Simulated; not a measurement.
# N2, B3LYP: a self-consistent calculation at fixed positions

Program: an electronic-structure code (development build), plane waves with its own PAW datasets. The system is an isolated atom, molecule or cluster in a periodic box.

## Input

Lengths are in Å, energies in eV and positions fractional. Keys for the starting density, mixing and convergence are left out.

```yaml
crystal:
  lattice:
    - [7.748091, 0.0, 0.0]
    - [0.0, 9.161768, 0.0]
    - [0.0, 0.0, 7.871957]
  atoms:
    - { symbol: "N", position: [0.488838606, 0.576934227, 0.48700557], spin: 1.0 }
    - { symbol: "N", position: [0.511161394, 0.423065773, 0.51299443], spin: 1.0 }
kpoints:
  mp_grid: { grid: [1, 1, 1], shift: [0, 0, 0] }
magnetization:
  spin_polarized: true
scf:
  occupations: { method: fermi_dirac, width: 0.0517 }
hamiltonian:
  pseudopotentials: { kind: paw }
  xc: b3lyp
basis:
  ecutwfc: 420
```

## Result

- Free energy: -766.9570 eV per cell, -383.4785 eV per atom (its zero depends on the PAW datasets)
- Energy extrapolated to zero smearing: -766.9570 eV per cell
- Valence electrons: 10
- k-points at the start of the run: 1
- Spin: collinear
- Total spin moment of the cell: about 0.0 μB

Electrons near each atom are the smooth valence density's integral over a sphere (radii in Å: N 1.02). The spheres may overlap, only waves up to 11 Å⁻¹ are summed, and the values aren't ionic charges. The spin moments are the program's own, from other spheres that don't overlap.

| Atom | Electrons | Spin moment, μB |
|---|---|---|
| N 1 | 4.52 | -0.31 |
| N 2 | 4.52 | 0.31 |

Long-wave Fourier components of the smooth valence density, as its integral over the cell times exp(-iG·r), in electrons:

| h k l | d, Å | Re | Im |
|---|---|---|---|
| 0 1 0 | 9.162 | -8.37 | 0.00 |
| 0 0 1 | 7.872 | -9.28 | 0.00 |
| 1 0 0 | 7.748 | -9.26 | 0.00 |
| 0 1 1 | 5.971 | 8.11 | 0.00 |
| 0 1 -1 | 5.971 | 7.43 | 0.00 |
| 1 1 0 | 5.916 | 8.05 | 0.00 |
| 1 -1 0 | 5.916 | 7.47 | 0.00 |
| 1 0 1 | 5.522 | 8.56 | 0.00 |
| 1 0 -1 | 5.522 | 8.66 | 0.00 |
| 1 1 1 | 4.729 | -7.78 | 0.00 |
| 1 1 -1 | 4.729 | -7.22 | 0.00 |
| 1 -1 1 | 4.729 | -6.59 | 0.00 |
| 1 -1 -1 | 4.729 | -7.31 | 0.00 |
| 0 2 0 | 4.581 | 4.55 | 0.00 |

This state isn't known to be the ground state.
